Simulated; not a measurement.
# AlSi, PBEsol: a self-consistent calculation at fixed positions

Program: an electronic-structure code (development build), plane waves with its own PAW datasets. The cell is a known structure type with other elements put in, at an estimated volume, with no exact symmetry. It was generated, and needn't be a real material.

## Input

Lengths are in Å, energies in eV and positions fractional. Keys for the starting density, mixing and convergence are left out.

```yaml
crystal:
  lattice:
    - [-0.03052102, 2.60939192, 2.60829142]
    - [2.57511969, 0.01355569, 2.5642147]
    - [2.62504655, 2.61524207, -0.03637117]
  atoms:
    - { symbol: Al, position: [0.463453, 0.518539, 0.519481] }
    - { symbol: Si, position: [0.950244, 0.048423, 0.001764] }
kpoints:
  mp_grid: { grid: [6, 6, 6], shift: [0.5, 0.0, 0.0] }
magnetization:
  spin_polarized: false
scf:
  occupations: { method: fermi_dirac, width: 0.029 }
  lower_state_search: "off"
hamiltonian:
  pseudopotentials: { kind: paw }
  xc: pbesol
basis:
  ecutwfc: 420
```

## Result

- Free energy: -1145.4757 eV per cell, -572.7379 eV per atom (its zero depends on the PAW datasets)
- Energy extrapolated to zero smearing: -1145.4739 eV per cell
- Valence electrons: 7
- k-points at the start of the run: 108
- Spin: not polarised

Electrons near each atom are the smooth valence density's integral over a sphere (radii in Å: Al 1.40, Si 1.40). The spheres may overlap, only waves up to 11 Å⁻¹ are summed, and the values aren't ionic charges.

| Atom | Electrons |
|---|---|
| Al 1 | 2.14 |
| Si 2 | 3.30 |

Long-wave Fourier components of the smooth valence density, as its integral over the cell times exp(-iG·r), in electrons:

| h k l | d, Å | Re | Im |
|---|---|---|---|
| 0 0 1 | 3.047 | 0.60 | 0.07 |
| 1 0 0 | 3.038 | 0.56 | 0.24 |
| 1 1 1 | 2.991 | 0.58 | 0.00 |
| 0 1 0 | 2.970 | 0.52 | -0.28 |
| 0 1 1 | 2.614 | 0.76 | -0.23 |
| 1 0 1 | 2.606 | 0.74 | 0.19 |
| 1 1 0 | 2.603 | 0.77 | 0.03 |
| 1 0 -1 | 1.874 | -0.22 | -0.08 |
| 1 1 2 | 1.852 | -0.25 | 0.02 |
| 2 1 1 | 1.845 | -0.24 | -0.06 |
| 0 1 -1 | 1.839 | -0.25 | 0.03 |
| 1 -1 0 | 1.839 | -0.21 | -0.10 |
| 1 2 1 | 1.817 | -0.23 | 0.05 |
| 0 1 2 | 1.592 | -0.03 | 0.03 |

This state isn't known to be the ground state.
